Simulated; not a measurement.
# Ho2H4, r2SCAN: a self-consistent calculation at fixed positions

Program: an electronic-structure code (development build), plane waves with its own PAW datasets. The cell is a slab in vacuum. It was generated, and needn't be a real material.

## Input

Lengths are in Å, energies in eV and positions fractional. Keys for the starting density, mixing and convergence are left out.

```yaml
crystal:
  lattice:
    - [3.679761, 0.0, 0.0]
    - [1.832838, -3.21956, 0.0]
    - [0.0, 0.0, 22.32565252]
  atoms:
    - { symbol: Ho, position: [0.251126, 0.298396, 0.49201563], spin: 4.0 }
    - { symbol: Ho, position: [0.610711, 0.572047, 0.61927205], spin: 4.0 }
    - { symbol: H, position: [0.284774, 0.289129, 0.38072795] }
    - { symbol: H, position: [0.604026, 0.59319, 0.51437174] }
    - { symbol: H, position: [0.929457, 0.980376, 0.45695938] }
    - { symbol: H, position: [0.302465, 0.244202, 0.58174026] }
kpoints:
  mp_grid: { grid: [6, 6, 1], shift: [0.0, 0.5, 0.0] }
magnetization:
  spin_polarized: true
scf:
  occupations: { method: fermi_dirac }
hamiltonian:
  pseudopotentials: { kind: paw }
  xc: r2scan
efield:
  axis: 3
  dipole_correction: true
  amplitude: -0.139
basis:
  ecutwfc: 500
```

## Result

- Free energy: -22728.1265 eV per cell, -3788.0211 eV per atom (its zero depends on the PAW datasets)
- Energy extrapolated to zero smearing: -22728.0663 eV per cell
- Valence electrons: 46
- k-points at the start of the run: 18
- Spin: collinear
- Total spin moment of the cell: about 7.2 μB

Electrons near each atom are the smooth valence density's integral over a sphere (radii in Å: Ho 1.40, H 0.66). The spheres may overlap, only waves up to 11 Å⁻¹ are summed, and the values aren't ionic charges. The spin moments are the program's own, from other spheres that don't overlap.

| Atom | Electrons | Spin moment, μB |
|---|---|---|
| Ho 1 | 18.79 | 3.83 |
| Ho 2 | 18.80 | 3.56 |
| H 3 | 0.49 | -0.55 |
| H 4 | 0.72 | 0.00 |
| H 5 | 0.67 | -0.02 |
| H 6 | 0.72 | -0.01 |

Long-wave Fourier components of the smooth valence density, as the integral over the cell of the density times exp(-iG·r), in electrons:

| h k l | d, Å | Re | Im |
|---|---|---|---|
| 0 0 1 | 22.326 | -39.5 | 12.7 |
| 0 0 2 | 11.163 | 23.8 | -17.6 |
| 0 0 3 | 7.442 | -7.95 | 11.9 |
| 0 0 4 | 5.581 | -0.20 | 0.60 |
| 0 0 5 | 4.465 | -1.87 | -12.9 |
| 0 0 6 | 3.721 | 10.9 | 19.0 |
| 0 1 0 | 3.220 | -16.7 | -8.11 |
| 1 0 0 | 3.198 | -11.0 | -5.52 |
| 1 1 0 | 3.192 | -7.87 | -8.18 |
| 0 0 7 | 3.189 | -20.3 | -16.9 |
| 0 1 1 | 3.187 | 8.38 | 0.94 |
| 0 1 -1 | 3.187 | 18.2 | 17.9 |
| 1 0 1 | 3.166 | 1.31 | 0.10 |
| 1 0 -1 | 3.166 | 14.9 | 15.1 |

This state isn't known to be the ground state. An open f shell has many self-consistent states, and a run often ends in a higher one.
